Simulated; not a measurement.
# Mo3B2, a composed functional: a self-consistent calculation at fixed positions

Program: an electronic-structure code (development build), plane waves with its own PAW datasets. The cell is a crystal's, with a point defect. It was generated, and needn't be a real material.

## Input

Lengths are in Å, energies in eV and positions fractional. Keys for the starting density, mixing and convergence are left out.

```yaml
crystal:
  lattice:
    - [-2.791588, 2.717025, 2.291248]
    - [2.806276, -2.828649, 2.439096]
    - [2.826355, 2.863416, -2.421903]
  atoms:
    - { symbol: Mo, position: [0.688431, 0.186032, 0.832459] }
    - { symbol: Mo, position: [0.322541, 0.831065, 0.15832] }
    - { symbol: Mo, position: [0.848439, 0.692505, 0.520508] }
    - { symbol: B, position: [0.23973, 0.247332, 0.004482] }
    - { symbol: B, position: [0.771624, 0.769833, 0.997617] }
kpoints:
  mp_grid: { grid: [5, 5, 5], shift: [0.5, 0.5, 0.0] }
magnetization:
  spin_polarized: false
scf:
  occupations: { method: fermi_dirac, width: 0.0269 }
  lower_state_search: "off"
hamiltonian:
  pseudopotentials: { kind: paw }
  xc: { exchange: r2scan, correlation: pbe }
basis:
  ecutwfc: 500
```

## Result

- Free energy: -15211.9641 eV per cell, -3042.3928 eV per atom (its zero depends on the PAW datasets)
- Energy extrapolated to zero smearing: -15211.9607 eV per cell
- Valence electrons: 48
- k-points at the start of the run: 63
- Spin: not polarised

Electrons near each atom are the smooth valence density's integral over a sphere (radii in Å: Mo 1.40, B 1.15). The spheres may overlap, only waves up to 11 Å⁻¹ are summed, and the values aren't ionic charges.

| Atom | Electrons |
|---|---|
| Mo 1 | 12.77 |
| Mo 2 | 12.77 |
| Mo 3 | 12.55 |
| B 4 | 2.84 |
| B 5 | 2.81 |

Long-wave Fourier components of the smooth valence density, as the integral over the cell of the density times exp(-iG·r), in electrons:

| h k l | d, Å | Re | Im |
|---|---|---|---|
| 0 0 1 | 3.988 | 4.25 | 1.56 |
| 1 -1 0 | 3.938 | -10.1 | -8.27 |
| 0 1 -1 | 3.692 | -5.28 | -7.29 |
| 0 1 0 | 3.632 | 5.09 | 8.05 |
| 1 0 -1 | 3.609 | 6.51 | -8.63 |
| 1 0 0 | 3.524 | -1.76 | 7.42 |
| 1 -1 -1 | 2.816 | -9.38 | 5.39 |
| 1 -1 1 | 2.788 | -8.62 | 5.90 |
| 1 1 -1 | 2.363 | 15.0 | -1.88 |
| 0 1 -2 | 2.255 | -13.4 | 5.34 |
| 1 0 -2 | 2.243 | 12.4 | 3.80 |
| 1 -2 1 | 2.242 | 10.6 | 1.09 |
| 1 -2 0 | 2.236 | -10.0 | -1.56 |
| 0 1 1 | 2.214 | 11.4 | -5.09 |

This state isn't known to be the ground state.
